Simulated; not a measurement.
# Mo2Sb2, PBE +U: a self-consistent calculation at fixed positions

Program: an electronic-structure code (development build), plane waves with its own PAW datasets. The cell is a known structure type with other elements put in, at an estimated volume. It was generated, and needn't be a real material.

## Input

Lengths are in Å, energies in eV and positions fractional. Keys for the starting density, mixing and convergence are left out.

```yaml
crystal:
  lattice:
    - [5.83781932, 2.91890966, 2.91890966]
    - [2.91890966, 5.83781932, 2.91890966]
    - [2.91890966, 2.91890966, 5.83781932]
  atoms:
    - { symbol: Mo, position: [0.0, 0.0, 0.0], spin: 3.0 }
    - { symbol: Mo, position: [0.5, 0.5, 0.5], spin: 3.0 }
    - { symbol: Sb, position: [0.25, 0.25, 0.25] }
    - { symbol: Sb, position: [0.75, 0.75, 0.75] }
kpoints:
  mp_grid: { grid: [5, 5, 5], shift: [0.0, 0.0, 0.0] }
magnetization:
  spin_polarized: true
scf:
  occupations: { method: fermi_dirac, width: 0.027 }
hamiltonian:
  pseudopotentials: { kind: paw }
  xc: pbe
  hubbard:
    projectors: all-electron-ortho-atomic
    sites: [{ species: Mo, l: d, u_eff: 3.49 }]
basis:
  ecutwfc: 420
```

## Result

- Free energy: -22872.9907 eV per cell, -5718.2477 eV per atom (its zero depends on the PAW datasets)
- Energy extrapolated to zero smearing: -22872.9886 eV per cell
- Valence electrons: 58
- k-points at the start of the run: 19
- Spin: collinear
- Total spin moment of the cell: about 6.2 μB

Electrons near each atom are the smooth valence density's integral over a sphere (radii in Å: Mo 1.40, Sb 1.40). The spheres may overlap, only waves up to 11 Å⁻¹ are summed, and the values aren't ionic charges. The spin moments are the program's own, from other spheres that don't overlap.

| Atom | Electrons | Spin moment, μB |
|---|---|---|
| Mo 1 | 12.37 | 2.89 |
| Mo 2 | 12.37 | 2.89 |
| Sb 3 | 13.23 | -0.27 |
| Sb 4 | 13.23 | -0.27 |

Long-wave Fourier components of the smooth valence density, as its integral over the cell times exp(-iG·r), in electrons:

| h k l | d, Å | Re | Im |
|---|---|---|---|
| 0 1 1 | 3.370 | -2.26 | 0.00 |
| 2 2 2 | 3.370 | -2.26 | 0.00 |
| 1 0 1 | 3.370 | -2.26 | 0.00 |
| 1 1 0 | 3.370 | -2.26 | 0.00 |
| 1 1 2 | 2.919 | 32.3 | 0.00 |
| 1 2 1 | 2.919 | 32.3 | 0.00 |
| 2 1 1 | 2.919 | 32.3 | 0.00 |
| 1 -1 0 | 2.064 | 21.5 | 0.00 |
| 2 3 3 | 2.064 | 21.5 | 0.00 |
| 0 1 -1 | 2.064 | 21.5 | 0.00 |
| 1 0 -1 | 2.064 | 21.5 | 0.00 |
| 3 2 3 | 2.064 | 21.5 | 0.00 |
| 3 3 2 | 2.064 | 21.5 | 0.00 |
| 0 0 2 | 1.760 | -3.03 | 0.00 |

This state isn't known to be the ground state.
